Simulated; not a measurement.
# Ca4Zr4Br2, PBE: a self-consistent calculation at fixed positions

Program: an electronic-structure code (development build), plane waves with its own PAW datasets. The cell is a known structure type with other elements put in, then strained and with its atoms displaced. It was generated, and needn't be a real material.

## Input

Lengths are in Å, energies in eV and positions fractional. Keys for the starting density, mixing and convergence are left out.

```yaml
crystal:
  lattice:
    - [8.221718, 0.054798, -0.092305]
    - [0.054798, 7.612114, 0.095589]
    - [-0.043929, 0.045492, 3.763188]
  atoms:
    - { symbol: Ca, position: [0.179252, 0.681658, 0.493896] }
    - { symbol: Ca, position: [0.313448, 0.18046, 0.521539] }
    - { symbol: Ca, position: [0.834598, 0.316975, 0.505262] }
    - { symbol: Ca, position: [0.656626, 0.827405, 0.526722] }
    - { symbol: Zr, position: [0.6248, 0.11529, 0.989414] }
    - { symbol: Zr, position: [0.886668, 0.632873, 0.986467] }
    - { symbol: Zr, position: [0.374077, 0.881309, 0.019261] }
    - { symbol: Zr, position: [0.131033, 0.383286, 0.997208] }
    - { symbol: Br, position: [0.996841, 0.996655, 0.987367] }
    - { symbol: Br, position: [0.487621, 0.509986, 0.98745] }
kpoints:
  mp_grid: { grid: [3, 3, 5], shift: [0.0, 0.0, 0.5] }
magnetization:
  spin_polarized: false
scf:
  occupations: { method: fermi_dirac }
  lower_state_search: "off"
hamiltonian:
  pseudopotentials: { kind: paw }
  xc: pbe
basis:
  ecutwfc: 420
```

## Result

- Free energy: -29563.6743 eV per cell, -2956.3674 eV per atom (its zero depends on the PAW datasets)
- Energy extrapolated to zero smearing: -29563.4861 eV per cell
- Valence electrons: 102
- k-points at the start of the run: 23
- Spin: not polarised

Electrons near each atom are the smooth valence density's integral over a sphere (radii in Å: Ca 1.40, Zr 1.40, Br 1.40). The spheres may overlap, only waves up to 11 Å⁻¹ are summed, and the values aren't ionic charges.

| Atom | Electrons |
|---|---|
| Ca 1 | 8.79 |
| Ca 2 | 8.78 |
| Ca 3 | 8.70 |
| Ca 4 | 8.79 |
| Zr 5 | 10.22 |
| Zr 6 | 10.19 |
| Zr 7 | 10.27 |
| Zr 8 | 10.27 |
| Br 9 | 6.07 |
| Br 10 | 6.06 |

Long-wave Fourier components of the smooth valence density, as its integral over the cell times exp(-iG·r), in electrons:

| h k l | d, Å | Re | Im |
|---|---|---|---|
| 1 0 0 | 8.219 | 0.24 | -2.46 |
| 0 1 0 | 7.610 | 1.33 | 1.21 |
| 1 1 0 | 5.624 | -15.9 | 0.80 |
| 1 -1 0 | 5.545 | -16.0 | 2.79 |
| 2 0 0 | 4.110 | -6.21 | -0.03 |
| 0 2 0 | 3.805 | -7.19 | 0.05 |
| 0 0 1 | 3.762 | 10.8 | 2.93 |
| 2 1 0 | 3.638 | -0.89 | 1.50 |
| 2 -1 0 | 3.595 | 0.00 | -3.39 |
| 1 2 0 | 3.472 | 0.71 | -0.72 |
| 1 0 -1 | 3.451 | 1.82 | 0.17 |
| 1 -2 0 | 3.434 | -3.38 | 0.52 |
| 0 1 1 | 3.406 | 0.81 | 1.16 |
| 1 0 1 | 3.391 | -1.47 | -0.08 |

This state isn't known to be the ground state.
